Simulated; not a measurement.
# Tl3Se3As, PBE with spin-orbit coupling: a self-consistent calculation at fixed positions

Program: an electronic-structure code (development build), plane waves with its own PAW datasets. The cell is strained, with displaced atoms. It was generated, and needn't be a real material.

## Input

Lengths are in Å, energies in eV and positions fractional. Keys for the starting density, mixing and convergence are left out.

```yaml
crystal:
  lattice:
    - [4.687995, 2.702599, 2.242156]
    - [-4.908444, 2.923066, 2.436585]
    - [0.080705, -5.590279, 2.296721]
  atoms:
    - { symbol: Tl, position: [0.206607, 0.179771, 0.594142] }
    - { symbol: Tl, position: [0.604886, 0.234225, 0.231803] }
    - { symbol: Tl, position: [0.190496, 0.580897, 0.192623] }
    - { symbol: Se, position: [0.673737, 0.633511, 0.028521] }
    - { symbol: Se, position: [0.025244, 0.645326, 0.668968] }
    - { symbol: Se, position: [0.668007, 0.05424, 0.691889] }
    - { symbol: As, position: [0.739944, 0.731296, 0.706278] }
kpoints:
  mp_grid: { grid: [4, 4, 4], shift: [0.5, 0.5, 0.0] }
magnetization:
  noncollinear: true
  spin_orbit: true
scf:
  occupations: { method: fermi_dirac }
hamiltonian:
  pseudopotentials: { kind: paw_fr }
  xc: pbe
basis:
  ecutwfc: 420
```

## Result

- Free energy: -55702.0674 eV per cell, -7957.4382 eV per atom (its zero depends on the PAW datasets)
- Energy extrapolated to zero smearing: -55702.0421 eV per cell
- Valence electrons: 102
- k-points at the start of the run: 32
- Spin: spinor wavefunctions, with every site's spin moment under 0.01 μB

Electrons near each atom are the smooth valence density's integral over a sphere (radii in Å: Tl 1.40, Se 1.40, As 1.40). The spheres may overlap, only waves up to 11 Å⁻¹ are summed, and the values aren't ionic charges.

| Atom | Electrons |
|---|---|
| Tl 1 | 11.21 |
| Tl 2 | 11.23 |
| Tl 3 | 11.22 |
| Se 4 | 15.06 |
| Se 5 | 15.59 |
| Se 6 | 15.15 |
| As 7 | 15.03 |

Long-wave Fourier components of the smooth valence density, as the integral over the cell of the density times exp(-iG·r), in electrons:

| h k l | d, Å | Re | Im |
|---|---|---|---|
| 0 1 0 | 5.496 | -9.94 | 15.1 |
| 0 0 1 | 5.340 | -5.29 | 20.9 |
| 1 0 0 | 5.225 | -2.01 | 21.9 |
| 0 1 -1 | 4.932 | 0.04 | -3.45 |
| 1 -1 0 | 4.792 | 0.81 | -6.94 |
| 1 0 -1 | 4.741 | 4.39 | -1.02 |
| 1 1 -1 | 3.610 | 11.2 | 13.6 |
| 1 -1 -1 | 3.570 | 6.76 | -7.57 |
| 1 -1 1 | 3.563 | 6.04 | 8.91 |
| 0 1 1 | 3.241 | -25.5 | 19.7 |
| 1 1 0 | 3.229 | -22.3 | 17.4 |
| 1 0 1 | 3.180 | -23.5 | 17.6 |
| 0 2 -1 | 2.970 | -8.14 | 2.51 |
| 1 -2 0 | 2.927 | -6.90 | -1.72 |

This state isn't known to be the ground state.
